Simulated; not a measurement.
# CdSbAuSn3Lu3Pd3, PBE: a self-consistent calculation at fixed positions

Program: an electronic-structure code (development build), plane waves with its own PAW datasets. The cell is a stack of two films. It was generated, and needn't be a real material.

## Input

Lengths are in Å, energies in eV and positions fractional. Keys for the starting density, mixing and convergence are left out.

```yaml
crystal:
  lattice:
    - [4.479829, 0.009161, -0.001856]
    - [2.247848, 3.886576, -0.002298]
    - [-0.006671, -0.005689, 16.092292]
  atoms:
    - { symbol: Cd, position: [0.090523, 0.631232, 0.157992] }
    - { symbol: Sb, position: [0.442777, 0.940617, 0.0597] }
    - { symbol: Au, position: [0.783497, 0.286155, 0.104422] }
    - { symbol: Sn, position: [0.349753, 0.674797, 0.312978] }
    - { symbol: Sn, position: [0.69862, 0.991662, 0.548194] }
    - { symbol: Sn, position: [0.030029, 0.328288, 0.783979] }
    - { symbol: Lu, position: [0.015679, 0.344106, 0.42949] }
    - { symbol: Lu, position: [0.352974, 0.671918, 0.669707] }
    - { symbol: Lu, position: [0.666103, 0.020823, 0.904315] }
    - { symbol: Pd, position: [0.666923, 0.018912, 0.363322] }
    - { symbol: Pd, position: [0.01254, 0.338581, 0.614989] }
    - { symbol: Pd, position: [0.344863, 0.66608, 0.850126] }
kpoints:
  mp_grid: { grid: [5, 5, 2], shift: [0.0, 0.0, 0.5] }
magnetization:
  spin_polarized: false
scf:
  occupations: { method: fermi_dirac }
  lower_state_search: "off"
hamiltonian:
  pseudopotentials: { kind: paw }
  xc: pbe
basis:
  ecutwfc: 420
```

## Result

- Free energy: -111082.2165 eV per cell, -9256.8514 eV per atom (its zero depends on the PAW datasets)
- Energy extrapolated to zero smearing: -111082.1145 eV per cell
- Valence electrons: 225
- k-points at the start of the run: 25
- Spin: not polarised

Electrons near each atom are the smooth valence density's integral over a sphere (radii in Å: Cd 1.40, Sb 1.40, Au 1.40, Sn 1.40, Lu 1.40, Pd 1.40). The spheres may overlap, only waves up to 11 Å⁻¹ are summed, and the values aren't ionic charges.

| Atom | Electrons |
|---|---|
| Cd 1 | 18.87 |
| Sb 2 | 13.30 |
| Au 3 | 18.03 |
| Sn 4 | 12.35 |
| Sn 5 | 12.36 |
| Sn 6 | 12.43 |
| Lu 7 | 22.91 |
| Lu 8 | 22.97 |
| Lu 9 | 22.97 |
| Pd 10 | 17.45 |
| Pd 11 | 17.55 |
| Pd 12 | 17.49 |

Long-wave Fourier components of the smooth valence density, as its integral over the cell times exp(-iG·r), in electrons:

| h k l | d, Å | Re | Im |
|---|---|---|---|
| 0 0 1 | 16.092 | -4.54 | 9.11 |
| 0 0 2 | 8.046 | 2.03 | -0.30 |
| 0 0 3 | 5.364 | -2.82 | -16.5 |
| 0 0 4 | 4.023 | -77.8 | 1.28 |
| 1 1 0 | 3.887 | 1.43 | 2.65 |
| 0 1 0 | 3.882 | -4.32 | -0.88 |
| 1 0 0 | 3.873 | 3.77 | -0.01 |
| 1 1 -1 | 3.779 | -0.64 | 7.42 |
| 1 1 1 | 3.777 | 26.3 | 25.3 |
| 0 1 -1 | 3.774 | 19.5 | 17.7 |
| 0 1 1 | 3.773 | 10.1 | 10.6 |
| 1 0 -1 | 3.766 | -36.3 | 17.3 |
| 1 0 1 | 3.765 | -8.84 | -5.30 |
| 1 1 -2 | 3.502 | -12.8 | 12.9 |

This state isn't known to be the ground state.
